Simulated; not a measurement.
# WSe2CdO6, r2SCAN: a self-consistent calculation at fixed positions

Program: an electronic-structure code (development build), plane waves with its own PAW datasets. The cell is a slab in vacuum. It was generated, and needn't be a real material.

## Input

Lengths are in Å, energies in eV and positions fractional. Keys for the starting density, mixing and convergence are left out.

```yaml
crystal:
  lattice:
    - [5.639298, 0.0, 0.0]
    - [2.793371, -4.864601, 0.0]
    - [0.0, 0.0, 12.471301]
  atoms:
    - { symbol: W, position: [0.031735, 0.042608, 0.043736] }
    - { symbol: Se, position: [0.360576, 0.389818, 0.134777] }
    - { symbol: Se, position: [0.032614, 0.081427, 0.317929] }
    - { symbol: Cd, position: [0.709732, 0.722025, 0.232163] }
    - { symbol: O, position: [0.872165, 0.357608, 0.124901] }
    - { symbol: O, position: [0.495359, 0.568659, 0.331712] }
    - { symbol: O, position: [0.506096, 0.110751, 0.330794] }
    - { symbol: O, position: [0.875265, 0.908919, 0.123165] }
    - { symbol: O, position: [0.33486, 0.904189, 0.127968] }
    - { symbol: O, position: [0.060315, 0.553136, 0.335149] }
kpoints:
  mp_grid: { grid: [4, 4, 1], shift: [0.0, 0.5, 0.0] }
magnetization:
  spin_polarized: true
scf:
  occupations: { method: fermi_dirac }
hamiltonian:
  pseudopotentials: { kind: paw }
  xc: r2scan
basis:
  ecutwfc: 500
```

## Result

- Free energy: -33013.4266 eV per cell, -3301.3427 eV per atom (its zero depends on the PAW datasets)
- Energy extrapolated to zero smearing: -33013.3719 eV per cell
- Valence electrons: 102
- k-points at the start of the run: 8
- Spin: collinear
- Total spin moment of the cell: about 5.2 μB

Electrons near each atom are the smooth valence density's integral over a sphere (radii in Å: W 1.40, Se 1.40, Cd 1.40, O 0.95). The spheres may overlap, only waves up to 11 Å⁻¹ are summed, and the values aren't ionic charges. The spin moments are the program's own, from other spheres that don't overlap.

| Atom | Electrons | Spin moment, μB |
|---|---|---|
| W 1 | 13.41 | 0.21 |
| Se 2 | 14.52 | 1.27 |
| Se 3 | 14.32 | -0.75 |
| Cd 4 | 18.85 | 0.04 |
| O 5 | 5.68 | 0.04 |
| O 6 | 5.25 | 1.10 |
| O 7 | 5.23 | 1.17 |
| O 8 | 5.80 | 0.03 |
| O 9 | 5.69 | 0.04 |
| O 10 | 5.26 | 1.05 |

Long-wave Fourier components of the smooth valence density, as its integral over the cell times exp(-iG·r), in electrons:

| h k l | d, Å | Re | Im |
|---|---|---|---|
| 0 0 1 | 12.471 | 22.3 | -76.7 |
| 0 0 2 | 6.236 | -27.3 | -16.1 |
| 1 0 0 | 4.890 | 9.48 | 2.18 |
| 1 1 0 | 4.867 | 3.22 | -7.34 |
| 0 1 0 | 4.865 | 8.01 | 0.96 |
| 1 0 1 | 4.553 | 9.76 | -4.75 |
| 1 0 -1 | 4.553 | -1.44 | -0.26 |
| 1 1 1 | 4.534 | 0.31 | 5.47 |
| 1 1 -1 | 4.534 | 11.5 | -3.47 |
| 0 1 1 | 4.532 | 9.20 | -4.25 |
| 0 1 -1 | 4.532 | -0.55 | -1.21 |
| 0 0 3 | 4.157 | 6.82 | -6.50 |
| 1 0 2 | 3.848 | 6.63 | -7.93 |
| 1 0 -2 | 3.848 | 8.07 | -16.3 |

A later search on this cell and these settings reached a state 1.6 meV per atom lower, so the state above isn't the ground state.
